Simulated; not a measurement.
# Sr2Mn2In2, PBE: a self-consistent calculation at fixed positions

Program: an electronic-structure code (development build), plane waves with its own PAW datasets. The cell is a known structure type with other elements put in, then strained and with its atoms displaced. It was generated, and needn't be a real material.

## Input

Lengths are in Å, energies in eV and positions fractional. Keys for the starting density, mixing and convergence are left out.

```yaml
crystal:
  lattice:
    - [4.613969, -0.021917, 0.064617]
    - [-0.021917, 4.546713, 0.132118]
    - [0.110457, 0.225844, 7.696032]
  atoms:
    - { symbol: Sr, position: [0.922617, 0.459792, 0.181062] }
    - { symbol: Sr, position: [0.497811, 0.032034, 0.828157] }
    - { symbol: Mn, position: [0.006309, 0.922011, 0.989314] }
    - { symbol: Mn, position: [0.482, 0.510548, 0.992667] }
    - { symbol: In, position: [0.928626, 0.599772, 0.714454] }
    - { symbol: In, position: [0.532929, 0.918014, 0.262463] }
kpoints:
  mp_grid: { grid: [4, 4, 3], shift: [0.5, 0.0, 0.5] }
magnetization:
  spin_polarized: false
scf:
  occupations: { method: fermi_dirac, width: 0.1262 }
  lower_state_search: "off"
hamiltonian:
  pseudopotentials: { kind: paw }
  xc: pbe
basis:
  ecutwfc: 420
```

## Result

- Free energy: -26074.9195 eV per cell, -4345.8199 eV per atom (its zero depends on the PAW datasets)
- Energy extrapolated to zero smearing: -26074.6185 eV per cell
- Valence electrons: 76
- k-points at the start of the run: 24
- Spin: not polarised

Electrons near each atom are the smooth valence density's integral over a sphere (radii in Å: Sr 1.40, Mn 1.40, In 1.40). The spheres may overlap, only waves up to 11 Å⁻¹ are summed, and the values aren't ionic charges.

| Atom | Electrons |
|---|---|
| Sr 1 | 8.41 |
| Sr 2 | 8.43 |
| Mn 3 | 14.51 |
| Mn 4 | 14.50 |
| In 5 | 11.45 |
| In 6 | 11.47 |

Long-wave Fourier components of the smooth valence density, as its integral over the cell times exp(-iG·r), in electrons:

| h k l | d, Å | Re | Im |
|---|---|---|---|
| 0 0 1 | 7.684 | 32.4 | 1.12 |
| 1 0 0 | 4.612 | -1.50 | 7.64 |
| 0 1 0 | 4.541 | -0.79 | 14.6 |
| 0 1 1 | 4.013 | -1.53 | -0.84 |
| 1 0 1 | 4.006 | -0.97 | 5.50 |
| 1 0 -1 | 3.905 | -2.43 | -8.81 |
| 0 0 2 | 3.842 | -0.66 | 0.61 |
| 0 1 -1 | 3.813 | 1.41 | 8.20 |
| 1 -1 0 | 3.253 | 0.53 | -7.58 |
| 1 1 0 | 3.218 | -3.41 | 1.82 |
| 1 1 1 | 3.036 | 10.9 | 4.19 |
| 0 1 2 | 3.022 | -1.40 | 10.5 |
| 1 -1 -1 | 3.019 | 4.76 | -6.63 |
| 1 0 2 | 2.995 | 4.11 | -18.0 |

This state isn't known to be the ground state.
